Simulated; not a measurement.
# YSi2NiPt, r2SCANh: a self-consistent calculation at fixed positions

Program: an electronic-structure code (development build), plane waves with its own PAW datasets. The cell is a crystal's, with a point defect. It was generated, and needn't be a real material.

## Input

Lengths are in Å, energies in eV and positions fractional. Keys for the starting density, mixing and convergence are left out.

```yaml
crystal:
  lattice:
    - [-0.060288, 4.10877, -0.097795]
    - [4.180106, -0.060288, 0.030107]
    - [2.024403, 2.139575, -4.883616]
  atoms:
    - { symbol: "Y", position: [0.009809, 0.030678, 0.992805] }
    - { symbol: Si, position: [0.375062, 0.359588, 0.247301] }
    - { symbol: Si, position: [0.673761, 0.63082, 0.746918] }
    - { symbol: Ni, position: [0.758344, 0.2366, 0.482748], spin: 2.0 }
    - { symbol: Pt, position: [0.169424, 0.735632, 0.504475] }
kpoints:
  mp_grid: { grid: [3, 3, 2], shift: [0, 0, 0] }
magnetization:
  spin_polarized: true
scf:
  occupations: { method: fermi_dirac, width: 0.0106 }
hamiltonian:
  pseudopotentials: { kind: paw }
  xc: r2scanh
basis:
  ecutwfc: 500
```

## Result

The hybrid ran on the mesh above. Its free energy and density were then corrected to a 5×5×4 mesh, by adding the change that an r2SCAN run showed between the two meshes.

- Free energy: -23519.5322 eV per cell, -4703.9064 eV per atom (its zero depends on the PAW datasets)
- Valence electrons: 55
- k-points at the start of the run: 10
- Spin: collinear
- Total spin moment of the cell: about 0.0 μB

Electrons near each atom are the smooth valence density's integral over a sphere (radii in Å: Y 1.40, Si 1.40, Ni 1.38, Pt 1.40). The spheres may overlap, only waves up to 11 Å⁻¹ are summed, and the values aren't ionic charges. The spin moments are the program's own, from other spheres that don't overlap.

| Atom | Electrons | Spin moment, μB |
|---|---|---|
| Y 1 | 8.79 | -0.01 |
| Si 2 | 3.75 | -0.01 |
| Si 3 | 4.84 | 0.00 |
| Ni 4 | 17.90 | -0.03 |
| Pt 5 | 17.63 | 0.00 |

Long-wave Fourier components of the smooth valence density, as its integral over the cell times exp(-iG·r), in electrons:

| h k l | d, Å | Re | Im |
|---|---|---|---|
| 0 0 1 | 4.845 | -22.8 | -0.96 |
| 0 1 0 | 3.856 | 4.15 | -3.36 |
| 1 0 1 | 3.845 | -1.55 | -3.16 |
| 0 1 1 | 3.818 | 1.66 | 0.62 |
| 1 0 0 | 3.717 | 11.5 | 3.62 |
| 1 -1 0 | 2.971 | -16.3 | -2.30 |
| 1 1 1 | 2.887 | -15.5 | -8.88 |
| 1 0 2 | 2.599 | 7.02 | 4.09 |
| 1 -1 1 | 2.583 | 25.5 | 3.92 |
| 0 1 -1 | 2.572 | 6.52 | 2.38 |
| 0 1 2 | 2.539 | 8.34 | -3.19 |
| 1 1 2 | 2.507 | 23.9 | 7.03 |
| 1 -1 -1 | 2.485 | 23.8 | 1.27 |
| 1 0 -1 | 2.482 | -1.77 | -5.20 |

This state isn't known to be the ground state.
